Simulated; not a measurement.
# ClLuO4Bi2, PBEsol: a self-consistent calculation at fixed positions

Program: an electronic-structure code (development build), plane waves with its own PAW datasets. The cell is strained, with displaced atoms. It was generated, and needn't be a real material.

## Input

Lengths are in Å, energies in eV and positions fractional. Keys for the starting density, mixing and convergence are left out.

```yaml
crystal:
  lattice:
    - [3.756089, -0.006515, 0.062305]
    - [-0.006515, 3.70418, 0.037895]
    - [0.144322, 0.08778, 8.69297]
  atoms:
    - { symbol: Cl, position: [0.002226, 0.02622, 0.508493] }
    - { symbol: Lu, position: [0.994021, 0.013882, 0.003557] }
    - { symbol: O, position: [0.525378, 0.005057, 0.846781] }
    - { symbol: O, position: [0.993599, 0.510665, 0.83366] }
    - { symbol: O, position: [0.50877, 0.008787, 0.153373] }
    - { symbol: O, position: [0.004322, 0.508204, 0.155734] }
    - { symbol: Bi, position: [0.512466, 0.519238, 0.722758] }
    - { symbol: Bi, position: [0.483218, 0.500275, 0.28125] }
kpoints:
  mp_grid: { grid: [5, 5, 2], shift: [0.5, 0.5, 0.0] }
magnetization:
  spin_polarized: false
scf:
  occupations: { method: fermi_dirac }
  lower_state_search: "off"
hamiltonian:
  pseudopotentials: { kind: paw }
  xc: pbesol
basis:
  ecutwfc: 420
```

## Result

- Free energy: -42405.4163 eV per cell, -5300.6770 eV per atom (its zero depends on the PAW datasets)
- Energy extrapolated to zero smearing: -42405.4163 eV per cell
- Valence electrons: 86
- k-points at the start of the run: 26
- Spin: not polarised

Electrons near each atom are the smooth valence density's integral over a sphere (radii in Å: Cl 1.28, Lu 1.40, O 0.95, Bi 1.40). The spheres may overlap, only waves up to 11 Å⁻¹ are summed, and the values aren't ionic charges.

| Atom | Electrons |
|---|---|
| Cl 1 | 6.19 |
| Lu 2 | 23.11 |
| O 3 | 5.76 |
| O 4 | 5.77 |
| O 5 | 5.76 |
| O 6 | 5.76 |
| Bi 7 | 13.01 |
| Bi 8 | 12.90 |

Long-wave Fourier components of the smooth valence density, as its integral over the cell times exp(-iG·r), in electrons:

| h k l | d, Å | Re | Im |
|---|---|---|---|
| 0 0 1 | 8.688 | 24.9 | 0.12 |
| 0 0 2 | 4.344 | -2.59 | -1.27 |
| 1 0 0 | 3.755 | 4.88 | 1.55 |
| 0 1 0 | 3.704 | 4.71 | -1.09 |
| 1 0 1 | 3.489 | 15.2 | 1.41 |
| 0 1 1 | 3.432 | 16.9 | -1.41 |
| 1 0 -1 | 3.405 | 19.6 | 1.47 |
| 0 1 -1 | 3.382 | 19.2 | -0.70 |
| 0 0 3 | 2.896 | 4.24 | -1.77 |
| 1 0 2 | 2.889 | 33.1 | -1.26 |
| 0 1 2 | 2.847 | 34.4 | -4.09 |
| 1 0 -2 | 2.795 | 32.5 | 1.97 |
| 0 1 -2 | 2.790 | 33.7 | -1.74 |
| 1 -1 0 | 2.642 | 15.7 | 3.42 |

This state isn't known to be the ground state.
